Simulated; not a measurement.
# S8Cr4Cu4, r2SCAN: a self-consistent calculation at fixed positions

Program: an electronic-structure code (development build), plane waves with its own PAW datasets. The cell is a known structure type with other elements put in, then strained and with its atoms displaced. It was generated, and needn't be a real material.

## Input

Lengths are in Å, energies in eV and positions fractional. Keys for the starting density, mixing and convergence are left out.

```yaml
crystal:
  lattice:
    - [12.877241, 0.108741, -0.04313]
    - [0.032335, 3.811112, -0.014497]
    - [-0.020471, -0.02314, 6.007755]
  atoms:
    - { symbol: S, position: [0.471678, 0.295598, 0.761628] }
    - { symbol: S, position: [0.04656, 0.753258, 0.274535] }
    - { symbol: S, position: [0.981024, 0.210271, 0.741695] }
    - { symbol: S, position: [0.519013, 0.743063, 0.258624] }
    - { symbol: S, position: [0.274375, 0.21397, 0.243749] }
    - { symbol: S, position: [0.208241, 0.684551, 0.75461] }
    - { symbol: S, position: [0.789746, 0.29843, 0.284725] }
    - { symbol: S, position: [0.725451, 0.782879, 0.812693] }
    - { symbol: Cr, position: [0.127437, 0.309241, 0.521828] }
    - { symbol: Cr, position: [0.34607, 0.751575, 0.04253] }
    - { symbol: Cr, position: [0.64336, 0.214467, 0.967325] }
    - { symbol: Cr, position: [0.844427, 0.783905, 0.446053] }
    - { symbol: Cu, position: [0.444328, 0.282021, 0.413388] }
    - { symbol: Cu, position: [0.059461, 0.673297, 0.923319] }
    - { symbol: Cu, position: [0.938522, 0.272057, 0.154162] }
    - { symbol: Cu, position: [0.537923, 0.743432, 0.627663] }
kpoints:
  mp_grid: { grid: [2, 5, 3], shift: [0.0, 0.5, 0.5] }
magnetization:
  spin_polarized: false
scf:
  occupations: { method: fermi_dirac, width: 0.0183 }
  lower_state_search: "off"
hamiltonian:
  pseudopotentials: { kind: paw }
  xc: r2scan
basis:
  ecutwfc: 500
```

## Result

- Free energy: -47301.0808 eV per cell, -2956.3176 eV per atom (its zero depends on the PAW datasets)
- Energy extrapolated to zero smearing: -47301.0667 eV per cell
- Valence electrons: 180
- k-points at the start of the run: 16
- Spin: not polarised

Electrons near each atom are the smooth valence density's integral over a sphere (radii in Å: S 1.32, Cr 1.40, Cu 1.40). The spheres may overlap, only waves up to 11 Å⁻¹ are summed, and the values aren't ionic charges.

| Atom | Electrons |
|---|---|
| S 1 | 5.63 |
| S 2 | 5.47 |
| S 3 | 5.39 |
| S 4 | 5.45 |
| S 5 | 5.34 |
| S 6 | 5.43 |
| S 7 | 5.64 |
| S 8 | 5.35 |
| Cr 9 | 13.19 |
| Cr 10 | 13.01 |
| Cr 11 | 13.11 |
| Cr 12 | 13.17 |
| Cu 13 | 18.93 |
| Cu 14 | 18.98 |
| Cu 15 | 18.77 |
| Cu 16 | 18.92 |

Long-wave Fourier components of the smooth valence density, as the integral over the cell of the density times exp(-iG·r), in electrons:

| h k l | d, Å | Re | Im |
|---|---|---|---|
| 1 0 0 | 12.876 | 0.90 | -2.09 |
| 2 0 0 | 6.438 | 42.8 | 1.06 |
| 0 0 1 | 6.008 | -1.40 | -6.16 |
| 1 0 -1 | 5.458 | 17.0 | 9.52 |
| 1 0 1 | 5.430 | 20.6 | -10.1 |
| 2 0 -1 | 4.407 | -44.0 | -9.56 |
| 2 0 1 | 4.378 | 29.3 | -4.51 |
| 3 0 0 | 4.292 | -8.04 | -8.73 |
| 0 1 0 | 3.811 | -13.8 | -0.47 |
| 1 1 0 | 3.671 | -3.87 | 6.49 |
| 1 -1 0 | 3.637 | -10.0 | 12.7 |
| 3 0 -1 | 3.503 | 55.8 | 10.3 |
| 3 0 1 | 3.481 | 64.1 | 2.85 |
| 2 1 0 | 3.304 | -2.27 | 1.79 |

This state isn't known to be the ground state. Spin polarisation was switched off, and a magnetic state may lie much lower.
